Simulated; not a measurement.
# Te8Rb2As2, a composed functional: a self-consistent calculation at fixed positions

Program: an electronic-structure code (development build), plane waves with its own PAW datasets. The cell is a known structure type with other elements put in, then strained and with its atoms displaced. It was generated, and needn't be a real material.

## Input

Lengths are in Å, energies in eV and positions fractional. Keys for the starting density, mixing and convergence are left out.

```yaml
crystal:
  lattice:
    - [6.751423, 0.005327, 0.001482]
    - [0.005327, 6.805571, -0.007219]
    - [0.001944, -0.009473, 8.837279]
  atoms:
    - { symbol: Te, position: [0.626274, 0.117258, 0.281407] }
    - { symbol: Te, position: [0.37292, 0.621202, 0.33279] }
    - { symbol: Te, position: [0.900716, 0.38061, 0.293772] }
    - { symbol: Te, position: [0.099454, 0.86556, 0.292583] }
    - { symbol: Te, position: [0.572982, 0.407221, 0.6632] }
    - { symbol: Te, position: [0.403819, 0.884671, 0.740724] }
    - { symbol: Te, position: [0.899071, 0.104731, 0.685942] }
    - { symbol: Te, position: [0.119061, 0.619229, 0.703237] }
    - { symbol: Rb, position: [0.241324, 0.215725, 0.013567] }
    - { symbol: Rb, position: [0.771996, 0.763257, 0.002171] }
    - { symbol: As, position: [0.250064, 0.262199, 0.450382] }
    - { symbol: As, position: [0.745946, 0.770962, 0.489539] }
kpoints:
  mp_grid: { grid: [3, 3, 2], shift: [0.0, 0.5, 0.0] }
magnetization:
  spin_polarized: false
scf:
  occupations: { method: cold, width: 0.2941 }
  lower_state_search: "off"
hamiltonian:
  pseudopotentials: { kind: paw }
  xc: { exchange: { b88: 0.46, rpbe: 0.54 }, correlation: pbesol }
basis:
  ecutwfc: 420
```

## Result

- Free energy: -72344.6259 eV per cell, -6028.7188 eV per atom (its zero depends on the PAW datasets)
- Energy extrapolated to zero smearing: -72344.6437 eV per cell
- Valence electrons: 176
- k-points at the start of the run: 10
- Spin: not polarised

Electrons near each atom are the smooth valence density's integral over a sphere (radii in Å: Te 1.40, Rb 1.40, As 1.40). The spheres may overlap, only waves up to 11 Å⁻¹ are summed, and the values aren't ionic charges.

| Atom | Electrons |
|---|---|
| Te 1 | 14.16 |
| Te 2 | 14.20 |
| Te 3 | 14.16 |
| Te 4 | 14.21 |
| Te 5 | 13.98 |
| Te 6 | 14.11 |
| Te 7 | 13.98 |
| Te 8 | 14.08 |
| Rb 9 | 7.48 |
| Rb 10 | 7.48 |
| As 11 | 13.66 |
| As 12 | 13.58 |

Long-wave Fourier components of the smooth valence density, as its integral over the cell times exp(-iG·r), in electrons:

| h k l | d, Å | Re | Im |
|---|---|---|---|
| 0 0 1 | 8.837 | -48.6 | -6.61 |
| 0 1 0 | 6.806 | 1.90 | 3.84 |
| 1 0 0 | 6.751 | 1.68 | -3.15 |
| 0 1 -1 | 5.398 | 15.5 | 0.12 |
| 0 1 1 | 5.386 | 0.96 | 0.97 |
| 1 0 1 | 5.366 | 3.40 | -6.43 |
| 1 0 -1 | 5.364 | 0.73 | 4.66 |
| 1 1 0 | 4.797 | 6.01 | 7.03 |
| 1 -1 0 | 4.789 | -1.83 | 6.63 |
| 0 0 2 | 4.419 | -40.9 | 7.43 |
| 1 1 -1 | 4.218 | -9.45 | -9.33 |
| 1 -1 1 | 4.214 | -8.53 | -4.77 |
| 1 1 1 | 4.214 | -3.93 | -2.34 |
| 1 -1 -1 | 4.207 | -4.80 | -8.14 |

This state isn't known to be the ground state.
